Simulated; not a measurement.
# Ba2RbTaO6, PBE: a self-consistent calculation at fixed positions

Program: an electronic-structure code (development build), plane waves with its own PAW datasets. The cell is a known structure type with other elements put in, then strained and with its atoms displaced. It was generated, and needn't be a real material.

## Input

Lengths are in Å, energies in eV and positions fractional. Keys for the starting density, mixing and convergence are left out.

```yaml
crystal:
  lattice:
    - [0.009112, 4.352424, 4.34719]
    - [4.369176, -0.005185, 4.361486]
    - [4.356167, 4.353711, 0.007825]
  atoms:
    - { symbol: Ba, position: [0.214241, 0.251846, 0.279046] }
    - { symbol: Ba, position: [0.697139, 0.748663, 0.781124] }
    - { symbol: Rb, position: [0.499418, 0.510211, 0.489426] }
    - { symbol: Ta, position: [0.005888, 0.993077, 0.02365] }
    - { symbol: O, position: [0.778349, 0.244563, 0.208857] }
    - { symbol: O, position: [0.218292, 0.775967, 0.229338] }
    - { symbol: O, position: [0.25849, 0.772802, 0.742573] }
    - { symbol: O, position: [0.772352, 0.229075, 0.747737] }
    - { symbol: O, position: [0.226429, 0.256463, 0.78649] }
    - { symbol: O, position: [0.759326, 0.751973, 0.240195] }
kpoints:
  mp_grid: { grid: [4, 4, 4], shift: [0.5, 0.0, 0.5] }
magnetization:
  spin_polarized: false
scf:
  occupations: { method: gaussian, width: 0.0206 }
  lower_state_search: "off"
hamiltonian:
  pseudopotentials: { kind: paw }
  xc: pbe
basis:
  ecutwfc: 420
```

## Result

- Free energy: -28507.5173 eV per cell, -2850.7517 eV per atom (its zero depends on the PAW datasets)
- Energy extrapolated to zero smearing: -28507.5162 eV per cell
- Valence electrons: 78
- k-points at the start of the run: 32
- Spin: not polarised

Electrons near each atom are the smooth valence density's integral over a sphere (radii in Å: Ba 1.40, Rb 1.40, Ta 1.40, O 0.95). The spheres may overlap, only waves up to 11 Å⁻¹ are summed, and the values aren't ionic charges.

| Atom | Electrons |
|---|---|
| Ba 1 | 7.32 |
| Ba 2 | 7.33 |
| Rb 3 | 7.87 |
| Ta 4 | 11.78 |
| O 5 | 5.67 |
| O 6 | 5.75 |
| O 7 | 5.56 |
| O 8 | 5.53 |
| O 9 | 5.56 |
| O 10 | 5.58 |

Long-wave Fourier components of the smooth valence density, as its integral over the cell times exp(-iG·r), in electrons:

| h k l | d, Å | Re | Im |
|---|---|---|---|
| 0 1 0 | 5.041 | 5.35 | 0.74 |
| 1 1 1 | 5.033 | 5.36 | -1.20 |
| 0 0 1 | 5.021 | 6.42 | -1.72 |
| 1 0 0 | 5.019 | 6.05 | -0.53 |
| 0 1 1 | 4.358 | 14.4 | -0.34 |
| 1 0 1 | 4.356 | 14.4 | -3.31 |
| 1 1 0 | 4.350 | 14.6 | -5.30 |
| 1 2 1 | 3.087 | 9.17 | 1.88 |
| 1 -1 0 | 3.082 | 9.03 | 2.55 |
| 0 1 -1 | 3.080 | 8.77 | 0.43 |
| 1 1 2 | 3.079 | 8.80 | -6.31 |
| 2 1 1 | 3.076 | 8.54 | -0.64 |
| 1 0 -1 | 3.071 | 8.77 | 4.57 |
| 0 2 1 | 2.632 | 0.29 | 0.05 |

This state isn't known to be the ground state.
